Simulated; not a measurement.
# F6CsBr, r2SCAN: a self-consistent calculation at fixed positions

Program: an electronic-structure code (development build), plane waves with its own PAW datasets. The cell matches entry 1541189 of the Crystallography Open Database, at 1.004 times its volume per atom.

## Input

Lengths are in Å, energies in eV and positions fractional. Keys for the starting density, mixing and convergence are left out.

```yaml
crystal:
  lattice:
    - [5.233627, 0.0, 0.0]
    - [-0.59255, 5.199974, 0.0]
    - [-0.59255, -0.663911, 5.15742]
  atoms:
    - { symbol: F, position: [0.0778, 0.8089, 0.7042] }
    - { symbol: F, position: [0.7042, 0.0778, 0.8089] }
    - { symbol: F, position: [0.8089, 0.7042, 0.0778] }
    - { symbol: F, position: [0.9222, 0.1911, 0.2958] }
    - { symbol: F, position: [0.2958, 0.9222, 0.1911] }
    - { symbol: F, position: [0.1911, 0.2958, 0.9222] }
    - { symbol: Cs, position: [0.5, 0.5, 0.5] }
    - { symbol: Br, position: [0.0, 0.0, 0.0] }
kpoints:
  mp_grid: { grid: [4, 4, 4], shift: [0.5, 0.5, 0.5] }
magnetization:
  spin_polarized: false
scf:
  occupations: { method: fermi_dirac }
  lower_state_search: "off"
hamiltonian:
  pseudopotentials: { kind: paw }
  xc: r2scan
basis:
  ecutwfc: 500
```

## Result

- Free energy: -13332.5911 eV per cell, -1666.5739 eV per atom (its zero depends on the PAW datasets)
- Energy extrapolated to zero smearing: -13332.5911 eV per cell
- Valence electrons: 58
- k-points at the start of the run: 12
- Spin: not polarised

Electrons near each atom are the smooth valence density's integral over a sphere (radii in Å: F 0.96, Cs 1.40, Br 1.40). The spheres may overlap, only waves up to 11 Å⁻¹ are summed, and the values aren't ionic charges.

| Atom | Electrons |
|---|---|
| F 1 | 6.70 |
| F 2 | 6.70 |
| F 3 | 6.70 |
| F 4 | 6.70 |
| F 5 | 6.70 |
| F 6 | 6.70 |
| Cs 7 | 6.69 |
| Br 8 | 7.43 |

Long-wave Fourier components of the smooth valence density, as its integral over the cell times exp(-iG·r), in electrons:

| h k l | d, Å | Re | Im |
|---|---|---|---|
| 0 0 1 | 5.157 | 11.1 | 0.00 |
| 0 1 0 | 5.157 | 11.1 | 0.00 |
| 1 0 0 | 5.157 | 11.1 | 0.00 |
| 0 1 -1 | 3.905 | 7.65 | 0.00 |
| 1 -1 0 | 3.905 | 7.65 | 0.00 |
| 1 0 -1 | 3.905 | 7.65 | 0.00 |
| 1 1 0 | 3.434 | 6.24 | 0.00 |
| 0 1 1 | 3.434 | 6.24 | 0.00 |
| 1 0 1 | 3.434 | 6.24 | 0.00 |
| 1 -1 1 | 3.113 | 4.53 | 0.00 |
| 1 -1 -1 | 3.113 | 4.53 | 0.00 |
| 1 1 -1 | 3.113 | 4.53 | 0.00 |
| 1 1 1 | 2.658 | -26.0 | 0.00 |
| 0 0 2 | 2.579 | -6.39 | 0.00 |

This state isn't known to be the ground state.
